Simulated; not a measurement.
# ScBaO6MnW, r2SCAN: a self-consistent calculation at fixed positions

Program: an electronic-structure code (development build), plane waves with its own PAW datasets. The cell is a crystal's, with a point defect. It was generated, and needn't be a real material.

## Input

Lengths are in Å, energies in eV and positions fractional. Keys for the starting density, mixing and convergence are left out.

```yaml
crystal:
  lattice:
    - [0.036624, 3.892045, 3.887901]
    - [3.975222, 0.002449, 3.922076]
    - [3.96429, 3.915289, 0.013381]
  atoms:
    - { symbol: Sc, position: [0.22671, 0.223727, 0.278788] }
    - { symbol: Ba, position: [0.770525, 0.754991, 0.747345] }
    - { symbol: O, position: [0.747394, 0.263892, 0.247562] }
    - { symbol: O, position: [0.278876, 0.750731, 0.231547] }
    - { symbol: O, position: [0.230141, 0.784972, 0.721095] }
    - { symbol: O, position: [0.742339, 0.232405, 0.799563] }
    - { symbol: O, position: [0.290113, 0.212839, 0.741223] }
    - { symbol: O, position: [0.724911, 0.779727, 0.231742] }
    - { symbol: Mn, position: [0.96665, 0.996446, 0.006862] }
    - { symbol: W, position: [0.48971, 0.489976, 0.514765] }
kpoints:
  mp_grid: { grid: [4, 4, 4], shift: [0.0, 0.0, 0.5] }
magnetization:
  spin_polarized: false
scf:
  occupations: { method: fermi_dirac, width: 0.011 }
  lower_state_search: "off"
hamiltonian:
  pseudopotentials: { kind: paw }
  xc: r2scan
basis:
  ecutwfc: 500
```

## Result

- Free energy: -25823.5918 eV per cell, -2582.3592 eV per atom (its zero depends on the PAW datasets)
- Energy extrapolated to zero smearing: -25823.5909 eV per cell
- Valence electrons: 86
- k-points at the start of the run: 32
- Spin: not polarised

Electrons near each atom are the smooth valence density's integral over a sphere (radii in Å: Sc 1.40, Ba 1.40, O 0.95, Mn 1.40, W 1.40). The spheres may overlap, only waves up to 11 Å⁻¹ are summed, and the values aren't ionic charges.

| Atom | Electrons |
|---|---|
| Sc 1 | 9.12 |
| Ba 2 | 7.52 |
| O 3 | 5.77 |
| O 4 | 5.76 |
| O 5 | 5.77 |
| O 6 | 5.83 |
| O 7 | 5.79 |
| O 8 | 5.80 |
| Mn 9 | 16.08 |
| W 10 | 13.20 |

Long-wave Fourier components of the smooth valence density, as its integral over the cell times exp(-iG·r), in electrons:

| h k l | d, Å | Re | Im |
|---|---|---|---|
| 1 1 1 | 4.543 | -0.35 | 3.92 |
| 0 1 0 | 4.540 | 7.53 | -2.23 |
| 0 0 1 | 4.523 | 2.54 | -1.84 |
| 1 0 0 | 4.487 | 1.29 | 0.18 |
| 0 1 1 | 3.951 | 18.2 | 0.87 |
| 1 0 1 | 3.902 | 18.1 | 6.31 |
| 1 1 0 | 3.898 | 18.4 | 1.61 |
| 1 2 1 | 2.792 | 16.4 | 3.99 |
| 1 1 2 | 2.786 | 17.1 | 2.40 |
| 1 -1 0 | 2.767 | 16.0 | -0.01 |
| 0 1 -1 | 2.765 | 16.4 | 0.72 |
| 1 0 -1 | 2.758 | 15.5 | 6.56 |
| 2 1 1 | 2.750 | 15.6 | 7.41 |
| 1 2 2 | 2.388 | 7.47 | -1.71 |

This state isn't known to be the ground state.
